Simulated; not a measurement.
# Ru3Ge4Lu4, PBE: a self-consistent calculation at fixed positions

Program: an electronic-structure code (development build), plane waves with its own PAW datasets. The cell is a crystal's, with a point defect. It was generated, and needn't be a real material.

## Input

Lengths are in Å, energies in eV and positions fractional. Keys for the starting density, mixing and convergence are left out.

```yaml
crystal:
  lattice:
    - [6.936621, -0.026057, 0.035649]
    - [-0.016151, 4.249398, 0.017977]
    - [0.037901, 0.030834, 7.347282]
  atoms:
    - { symbol: Ru, position: [0.154359, 0.246625, 0.58202] }
    - { symbol: Ru, position: [0.330722, 0.80179, 0.061324] }
    - { symbol: Ru, position: [0.644373, 0.272563, 0.95599] }
    - { symbol: Ge, position: [0.781637, 0.251683, 0.586979] }
    - { symbol: Ge, position: [0.73037, 0.665879, 0.09953] }
    - { symbol: Ge, position: [0.279557, 0.189314, 0.860244] }
    - { symbol: Ge, position: [0.244516, 0.774365, 0.370363] }
    - { symbol: Lu, position: [0.456339, 0.279776, 0.281247] }
    - { symbol: Lu, position: [0.967693, 0.788875, 0.79628] }
    - { symbol: Lu, position: [0.048926, 0.265666, 0.186035] }
    - { symbol: Lu, position: [0.455605, 0.766128, 0.724418] }
kpoints:
  mp_grid: { grid: [3, 4, 3], shift: [0.5, 0.0, 0.5] }
magnetization:
  spin_polarized: false
scf:
  occupations: { method: fermi_dirac }
  lower_state_search: "off"
hamiltonian:
  pseudopotentials: { kind: paw }
  xc: pbe
basis:
  ecutwfc: 420
```

## Result

- Free energy: -93747.5712 eV per cell, -8522.5065 eV per atom (its zero depends on the PAW datasets)
- Energy extrapolated to zero smearing: -93747.4480 eV per cell
- Valence electrons: 204
- k-points at the start of the run: 19
- Spin: not polarised

Electrons near each atom are the smooth valence density's integral over a sphere (radii in Å: Ru 1.40, Ge 1.40, Lu 1.40). The spheres may overlap, only waves up to 11 Å⁻¹ are summed, and the values aren't ionic charges.

| Atom | Electrons |
|---|---|
| Ru 1 | 15.35 |
| Ru 2 | 15.57 |
| Ru 3 | 15.44 |
| Ge 4 | 12.86 |
| Ge 5 | 13.56 |
| Ge 6 | 13.87 |
| Ge 7 | 13.39 |
| Lu 8 | 23.20 |
| Lu 9 | 22.94 |
| Lu 10 | 22.95 |
| Lu 11 | 23.12 |

Long-wave Fourier components of the smooth valence density, as its integral over the cell times exp(-iG·r), in electrons:

| h k l | d, Å | Re | Im |
|---|---|---|---|
| 0 0 1 | 7.347 | 21.1 | 6.45 |
| 1 0 0 | 6.936 | -8.57 | -28.2 |
| 1 0 1 | 5.070 | -14.7 | 15.2 |
| 1 0 -1 | 5.018 | 6.53 | 4.67 |
| 0 1 0 | 4.249 | 3.82 | -14.0 |
| 0 1 1 | 3.692 | -33.5 | 25.5 |
| 0 0 2 | 3.673 | -35.5 | -12.1 |
| 0 1 -1 | 3.665 | 32.8 | -4.32 |
| 1 -1 0 | 3.636 | 1.95 | -7.99 |
| 1 1 0 | 3.611 | 5.28 | -19.6 |
| 2 0 0 | 3.468 | 11.3 | 9.30 |
| 1 -1 -1 | 3.261 | 8.63 | -13.8 |
| 1 0 2 | 3.260 | 15.3 | 5.50 |
| 1 1 1 | 3.257 | -8.84 | -0.02 |

This state isn't known to be the ground state.
